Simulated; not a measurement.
# CrRhF6, r2SCAN +U: a self-consistent calculation at fixed positions

Program: an electronic-structure code (development build), plane waves with its own PAW datasets. The cell is a known structure type with other elements put in, at an estimated volume. It was generated, and needn't be a real material.

## Input

Lengths are in Å, energies in eV and positions fractional. Keys for the starting density, mixing and convergence are left out.

```yaml
crystal:
  lattice:
    - [4.98495054, 0.0, 0.0]
    - [-2.49247527, 4.3170976, 0.0]
    - [0.0, -2.87806172, 4.72175178]
  atoms:
    - { symbol: Cr, position: [0.0, 0.0, 0.0], spin: 0.0 }
    - { symbol: Rh, position: [0.5, 0.0, 0.5], spin: 2.0 }
    - { symbol: F, position: [0.2743, 0.1651, 0.7361] }
    - { symbol: F, position: [0.571, 0.8453, 0.7361] }
    - { symbol: F, position: [0.8908, 0.4618, 0.7361] }
    - { symbol: F, position: [0.7257, 0.8349, 0.2639] }
    - { symbol: F, position: [0.429, 0.1547, 0.2639] }
    - { symbol: F, position: [0.1092, 0.5382, 0.2639] }
kpoints:
  mp_grid: { grid: [4, 5, 4], shift: [0.5, 0.0, 0.0] }
magnetization:
  spin_polarized: true
scf:
  occupations: { method: fermi_dirac }
hamiltonian:
  pseudopotentials: { kind: paw }
  xc: r2scan
  hubbard:
    projectors: all-electron-ortho-atomic
    sites: [{ species: Cr, l: d, u: 3.34, j: 0.42 }]
basis:
  ecutwfc: 500
```

## Result

- Free energy: -14655.5618 eV per cell, -1831.9452 eV per atom (its zero depends on the PAW datasets)
- Valence electrons: 73
- Spin: collinear
- Total spin moment of the cell: about -3.0 μB

Electrons near each atom are the smooth valence density's integral over a sphere (radii in Å: Cr 1.40, Rh 1.40, F 0.96). The spheres may overlap, only waves up to 11 Å⁻¹ are summed, and the values aren't ionic charges. The spin moments are the program's own, from other spheres that don't overlap.

| Atom | Electrons | Spin moment, μB |
|---|---|---|
| Cr 1 | 12.64 | -2.92 |
| Rh 2 | 17.22 | 0.15 |
| F 3 | 6.75 | 0.03 |
| F 4 | 6.75 | 0.03 |
| F 5 | 6.75 | 0.03 |
| F 6 | 6.75 | 0.03 |
| F 7 | 6.75 | 0.03 |
| F 8 | 6.75 | 0.03 |

Eigenvalues of the Hubbard occupation matrices (spin up; spin down):

- Cr 1 3d: 0.04 0.04 0.04 0.12 0.12; 0.33 0.34 0.97 0.97 0.97

Long-wave Fourier components of the smooth valence density, as its integral over the cell times exp(-iG·r), in electrons:

| h k l | d, Å | Re | Im |
|---|---|---|---|
| 0 0 1 | 4.722 | -5.68 | 0.00 |
| 0 1 -1 | 4.130 | -5.57 | 0.00 |
| 1 0 0 | 4.130 | -5.57 | 0.00 |
| 1 -1 0 | 4.130 | -5.57 | 0.00 |
| 0 1 0 | 3.686 | 23.3 | 0.00 |
| 1 0 -1 | 3.686 | 23.3 | 0.00 |
| 1 -1 1 | 3.686 | 23.3 | 0.00 |
| 0 1 -2 | 2.738 | 17.7 | 0.00 |
| 1 0 1 | 2.738 | 17.7 | 0.00 |
| 1 -1 -1 | 2.738 | 17.7 | 0.00 |
| 1 1 -1 | 2.493 | 2.79 | 0.00 |
| 1 -2 1 | 2.493 | 2.79 | 0.00 |
| 2 -1 0 | 2.493 | 2.79 | 0.00 |
| 0 1 1 | 2.369 | 1.86 | 0.00 |

This state isn't known to be the ground state.
